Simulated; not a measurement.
# Cu6As2S8, PBE +U: a self-consistent calculation at fixed positions

Program: an electronic-structure code (development build), plane waves with its own PAW datasets. The cell is strained, with displaced atoms. It was generated, and needn't be a real material.

## Input

Lengths are in Å, energies in eV and positions fractional. Keys for the starting density, mixing and convergence are left out.

```yaml
crystal:
  lattice:
    - [7.339831, 0.027853, 0.013998]
    - [0.024202, 6.330477, -0.033328]
    - [0.01163, -0.031868, 6.134207]
  atoms:
    - { symbol: Cu, position: [0.999298, 0.147628, 0.489548] }
    - { symbol: Cu, position: [0.465865, 0.858852, 0.98785] }
    - { symbol: Cu, position: [0.267722, 0.323749, 0.976181] }
    - { symbol: Cu, position: [0.266047, 0.697336, 0.493951] }
    - { symbol: Cu, position: [0.755626, 0.317018, 0.022694] }
    - { symbol: Cu, position: [0.754315, 0.689975, 0.451335] }
    - { symbol: As, position: [0.003038, 0.840139, 0.041406] }
    - { symbol: As, position: [0.499292, 0.138877, 0.496435] }
    - { symbol: S, position: [0.006006, 0.77779, 0.563646] }
    - { symbol: S, position: [0.476895, 0.196889, 0.125255] }
    - { symbol: S, position: [0.978255, 0.157327, 0.147077] }
    - { symbol: S, position: [0.513828, 0.852989, 0.631687] }
    - { symbol: S, position: [0.227924, 0.30917, 0.625459] }
    - { symbol: S, position: [0.258637, 0.616107, 0.1151] }
    - { symbol: S, position: [0.701093, 0.311946, 0.635996] }
    - { symbol: S, position: [0.745083, 0.717996, 0.135866] }
kpoints:
  mp_grid: { grid: [3, 3, 3], shift: [0.5, 0.5, 0.5] }
magnetization:
  spin_polarized: false
scf:
  occupations: { method: fermi_dirac }
  lower_state_search: "off"
hamiltonian:
  pseudopotentials: { kind: paw }
  xc: pbe
  hubbard:
    projectors: all-electron-ortho-atomic
    sites: [{ species: Cu, l: d, u_eff: 2.45 }]
basis:
  ecutwfc: 420
```

## Result

- Free energy: -56676.5190 eV per cell, -3542.2824 eV per atom (its zero depends on the PAW datasets)
- Energy extrapolated to zero smearing: -56676.4732 eV per cell
- Valence electrons: 192
- k-points at the start of the run: 14
- Spin: not polarised

Electrons near each atom are the smooth valence density's integral over a sphere (radii in Å: Cu 1.40, As 1.40, S 1.32). The spheres may overlap, only waves up to 11 Å⁻¹ are summed, and the values aren't ionic charges.

| Atom | Electrons |
|---|---|
| Cu 1 | 18.92 |
| Cu 2 | 18.78 |
| Cu 3 | 19.46 |
| Cu 4 | 18.95 |
| Cu 5 | 18.79 |
| Cu 6 | 19.30 |
| As 7 | 14.33 |
| As 8 | 14.78 |
| S 9 | 5.67 |
| S 10 | 5.75 |
| S 11 | 5.82 |
| S 12 | 5.79 |
| S 13 | 5.49 |
| S 14 | 5.56 |
| S 15 | 5.54 |
| S 16 | 5.81 |

Eigenvalues of the Hubbard occupation matrices (for one spin):

- Cu 1 3d: 0.96 0.97 0.98 0.98 0.99
- Cu 2 3d: 0.97 0.97 0.98 0.99 0.99
- Cu 3 3d: 0.94 0.96 0.98 0.99 0.99
- Cu 4 3d: 0.95 0.97 0.98 0.99 0.99
- Cu 5 3d: 0.97 0.97 0.98 0.99 0.99
- Cu 6 3d: 0.94 0.97 0.98 0.99 0.99

Long-wave Fourier components of the smooth valence density, as its integral over the cell times exp(-iG·r), in electrons:

| h k l | d, Å | Re | Im |
|---|---|---|---|
| 1 0 0 | 7.340 | -3.45 | -3.89 |
| 0 1 0 | 6.330 | 9.99 | 0.79 |
| 0 0 1 | 6.134 | -1.25 | -11.0 |
| 1 1 0 | 4.812 | 0.85 | -4.55 |
| 1 -1 0 | 4.776 | -2.83 | 4.89 |
| 1 0 1 | 4.716 | -0.68 | -11.1 |
| 1 0 -1 | 4.698 | -20.1 | 4.60 |
| 0 1 -1 | 4.428 | -11.3 | -15.8 |
| 0 1 1 | 4.382 | 2.22 | -15.8 |
| 1 1 -1 | 3.796 | -3.18 | 6.00 |
| 1 -1 1 | 3.787 | -11.5 | -7.44 |
| 1 1 1 | 3.776 | -2.52 | -1.35 |
| 1 -1 -1 | 3.749 | -2.15 | 3.36 |
| 2 0 0 | 3.670 | -9.56 | 13.2 |

This state isn't known to be the ground state.
